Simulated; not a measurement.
# LaNi5, PBE: a self-consistent calculation at fixed positions

Program: an electronic-structure code (development build), plane waves with its own PAW datasets. The cell is strained, with displaced atoms. It was generated, and needn't be a real material.

## Input

Lengths are in Å, energies in eV and positions fractional. Keys for the starting density, mixing and convergence are left out.

```yaml
crystal:
  lattice:
    - [2.49755, 4.364696, -0.03049]
    - [-2.454928, 4.340088, -0.081244]
    - [0.040373, -0.051316, 3.987739]
  atoms:
    - { symbol: La, position: [0.981978, 0.958098, 0.956451] }
    - { symbol: Ni, position: [0.392345, 0.263102, 0.002921] }
    - { symbol: Ni, position: [0.6382, 0.748052, 0.075721] }
    - { symbol: Ni, position: [0.449222, 0.470401, 0.531612] }
    - { symbol: Ni, position: [0.450671, 0.049387, 0.479983] }
    - { symbol: Ni, position: [0.948986, 0.539206, 0.462105] }
kpoints:
  mp_grid: { grid: [4, 4, 5], shift: [0.5, 0.0, 0.5] }
magnetization:
  spin_polarized: false
scf:
  occupations: { method: fermi_dirac }
  lower_state_search: "off"
hamiltonian:
  pseudopotentials: { kind: paw }
  xc: pbe
basis:
  ecutwfc: 420
```

## Result

- Free energy: -35447.4792 eV per cell, -5907.9132 eV per atom (its zero depends on the PAW datasets)
- Energy extrapolated to zero smearing: -35447.3630 eV per cell
- Valence electrons: 101
- k-points at the start of the run: 40
- Spin: not polarised

Electrons near each atom are the smooth valence density's integral over a sphere (radii in Å: La 1.40, Ni 1.38). The spheres may overlap, only waves up to 11 Å⁻¹ are summed, and the values aren't ionic charges.

| Atom | Electrons |
|---|---|
| La 1 | 8.45 |
| Ni 2 | 18.27 |
| Ni 3 | 18.36 |
| Ni 4 | 17.94 |
| Ni 5 | 18.48 |
| Ni 6 | 17.93 |

Long-wave Fourier components of the smooth valence density, as its integral over the cell times exp(-iG·r), in electrons:

| h k l | d, Å | Re | Im |
|---|---|---|---|
| 1 1 0 | 4.351 | -32.0 | 11.6 |
| 1 0 0 | 4.323 | -30.6 | -1.84 |
| 0 1 0 | 4.285 | -10.8 | -2.08 |
| 0 0 1 | 3.986 | -10.2 | -8.12 |
| 1 1 -1 | 2.978 | 7.63 | -13.8 |
| 0 1 -1 | 2.964 | 9.02 | 2.90 |
| 1 0 1 | 2.938 | 4.07 | 6.56 |
| 1 0 -1 | 2.923 | -7.50 | 3.95 |
| 1 1 1 | 2.902 | -4.04 | 12.2 |
| 0 1 1 | 2.875 | 21.5 | 2.71 |
| 2 1 0 | 2.514 | 18.3 | -14.4 |
| 1 2 0 | 2.492 | 11.9 | -7.75 |
| 1 -1 0 | 2.476 | 12.3 | -13.6 |
| 2 2 0 | 2.176 | 26.9 | 13.1 |

This state isn't known to be the ground state.
